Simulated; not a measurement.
# F2Cu2Fe2Se2, r2SCAN: a self-consistent calculation at fixed positions

Program: an electronic-structure code (development build), plane waves with its own PAW datasets. The cell is a known structure type with other elements put in, then strained and with its atoms displaced. It was generated, and needn't be a real material.

## Input

Lengths are in Å, energies in eV and positions fractional. Keys for the starting density, mixing and convergence are left out.

```yaml
crystal:
  lattice:
    - [3.739821, -0.065595, 0.01066]
    - [-0.065595, 3.68797, 0.055181]
    - [0.023151, 0.11984, 8.09096]
  atoms:
    - { symbol: F, position: [0.763837, 0.158603, 0.011897] }
    - { symbol: F, position: [0.29474, 0.783587, 0.00251] }
    - { symbol: Cu, position: [0.708894, 0.256743, 0.476115] }
    - { symbol: Cu, position: [0.249996, 0.662323, 0.480714] }
    - { symbol: Fe, position: [0.185542, 0.2215, 0.138499] }
    - { symbol: Fe, position: [0.781755, 0.711511, 0.842116] }
    - { symbol: Se, position: [0.2613, 0.242723, 0.669464] }
    - { symbol: Se, position: [0.725141, 0.698006, 0.312582] }
kpoints:
  mp_grid: { grid: [5, 5, 3], shift: [0.0, 0.5, 0.5] }
magnetization:
  spin_polarized: false
scf:
  occupations: { method: fermi_dirac }
  lower_state_search: "off"
hamiltonian:
  pseudopotentials: { kind: paw }
  xc: r2scan
basis:
  ecutwfc: 500
```

## Result

- Free energy: -34803.2457 eV per cell, -4350.4057 eV per atom (its zero depends on the PAW datasets)
- Energy extrapolated to zero smearing: -34803.1801 eV per cell
- Valence electrons: 116
- k-points at the start of the run: 38
- Spin: not polarised

Electrons near each atom are the smooth valence density's integral over a sphere (radii in Å: F 0.96, Cu 1.40, Fe 1.40, Se 1.40). The spheres may overlap, only waves up to 11 Å⁻¹ are summed, and the values aren't ionic charges.

| Atom | Electrons |
|---|---|
| F 1 | 6.75 |
| F 2 | 6.72 |
| Cu 3 | 19.28 |
| Cu 4 | 19.24 |
| Fe 5 | 15.33 |
| Fe 6 | 14.91 |
| Se 7 | 15.38 |
| Se 8 | 15.61 |

Long-wave Fourier components of the smooth valence density, as its integral over the cell times exp(-iG·r), in electrons:

| h k l | d, Å | Re | Im |
|---|---|---|---|
| 0 0 1 | 8.088 | -17.6 | -5.17 |
| 0 0 2 | 4.044 | 20.2 | 4.90 |
| 1 0 0 | 3.738 | -0.48 | 0.34 |
| 0 1 0 | 3.685 | -8.63 | -2.29 |
| 1 0 1 | 3.402 | 11.6 | 1.18 |
| 0 1 1 | 3.392 | 14.6 | 3.84 |
| 1 0 -1 | 3.385 | 5.02 | 1.43 |
| 0 1 -1 | 3.316 | 13.3 | 2.48 |
| 0 1 2 | 2.765 | -36.0 | -14.4 |
| 1 0 2 | 2.754 | -39.9 | -8.70 |
| 1 0 -2 | 2.736 | 30.7 | -1.01 |
| 0 0 3 | 2.696 | -15.6 | -12.7 |
| 0 1 -2 | 2.684 | 33.2 | 4.43 |
| 1 -1 0 | 2.672 | 5.83 | 1.60 |

This state isn't known to be the ground state.
